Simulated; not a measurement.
# Au4Pb2P4, r2SCAN: a self-consistent calculation at fixed positions

Program: an electronic-structure code (development build), plane waves with its own PAW datasets. The cell is disordered. It was generated, and needn't be a real material.

## Input

Lengths are in Å, energies in eV and positions fractional. Keys for the starting density, mixing and convergence are left out.

```yaml
crystal:
  lattice:
    - [6.626227, 0.187935, 0.200182]
    - [-0.544918, 5.766481, 0.840276]
    - [-0.381882, -0.70929, 5.50688]
  atoms:
    - { symbol: Au, position: [0.077956, 0.26295, 0.717839] }
    - { symbol: Au, position: [0.030611, 0.757612, 0.660995] }
    - { symbol: Au, position: [0.669961, 0.116155, 0.374367] }
    - { symbol: Au, position: [0.609744, 0.80582, 0.785773] }
    - { symbol: Pb, position: [0.952977, 0.476789, 0.169881] }
    - { symbol: Pb, position: [0.052069, 0.980888, 0.172633] }
    - { symbol: P, position: [0.329644, 0.353093, 0.353297] }
    - { symbol: P, position: [0.690734, 0.36088, 0.781671] }
    - { symbol: P, position: [0.410595, 0.139689, 0.982698] }
    - { symbol: P, position: [0.589874, 0.67082, 0.260451] }
kpoints:
  mp_grid: { grid: [3, 3, 3], shift: [0.5, 0.0, 0.0] }
magnetization:
  spin_polarized: false
scf:
  occupations: { method: fermi_dirac }
  lower_state_search: "off"
hamiltonian:
  pseudopotentials: { kind: paw }
  xc: r2scan
total_charge: 1
basis:
  ecutwfc: 500
```

## Result

- Free energy: -79539.5952 eV per cell, -7953.9595 eV per atom (its zero depends on the PAW datasets)
- Energy extrapolated to zero smearing: -79539.5179 eV per cell
- Valence electrons: 123
- k-points at the start of the run: 14
- Spin: not polarised

Electrons near each atom are the smooth valence density's integral over a sphere (radii in Å: Au 1.40, Pb 1.40, P 1.39). The spheres may overlap, only waves up to 11 Å⁻¹ are summed, and the values aren't ionic charges.

| Atom | Electrons |
|---|---|
| Au 1 | 17.76 |
| Au 2 | 17.70 |
| Au 3 | 17.77 |
| Au 4 | 17.67 |
| Pb 5 | 12.05 |
| Pb 6 | 12.00 |
| P 7 | 4.24 |
| P 8 | 4.19 |
| P 9 | 4.27 |
| P 10 | 4.09 |

Long-wave Fourier components of the smooth valence density, as its integral over the cell times exp(-iG·r), in electrons:

| h k l | d, Å | Re | Im |
|---|---|---|---|
| 1 0 0 | 6.614 | 23.1 | 14.3 |
| 0 1 0 | 5.841 | 13.4 | -1.13 |
| 0 0 1 | 5.559 | -7.18 | 11.8 |
| 1 -1 0 | 4.514 | -2.42 | 8.43 |
| 1 0 -1 | 4.344 | -6.61 | -8.56 |
| 1 1 0 | 4.253 | -14.5 | 2.31 |
| 1 0 1 | 4.172 | 5.38 | 0.94 |
| 0 1 1 | 4.069 | -19.7 | 1.14 |
| 0 1 -1 | 3.986 | 11.1 | 5.80 |
| 1 -1 -1 | 3.582 | 18.1 | -13.6 |
| 1 -1 1 | 3.432 | -3.42 | 11.4 |
| 1 1 -1 | 3.397 | -16.3 | -2.81 |
| 1 1 1 | 3.360 | 4.97 | -32.7 |
| 2 0 0 | 3.307 | 26.8 | -38.4 |

This state isn't known to be the ground state.
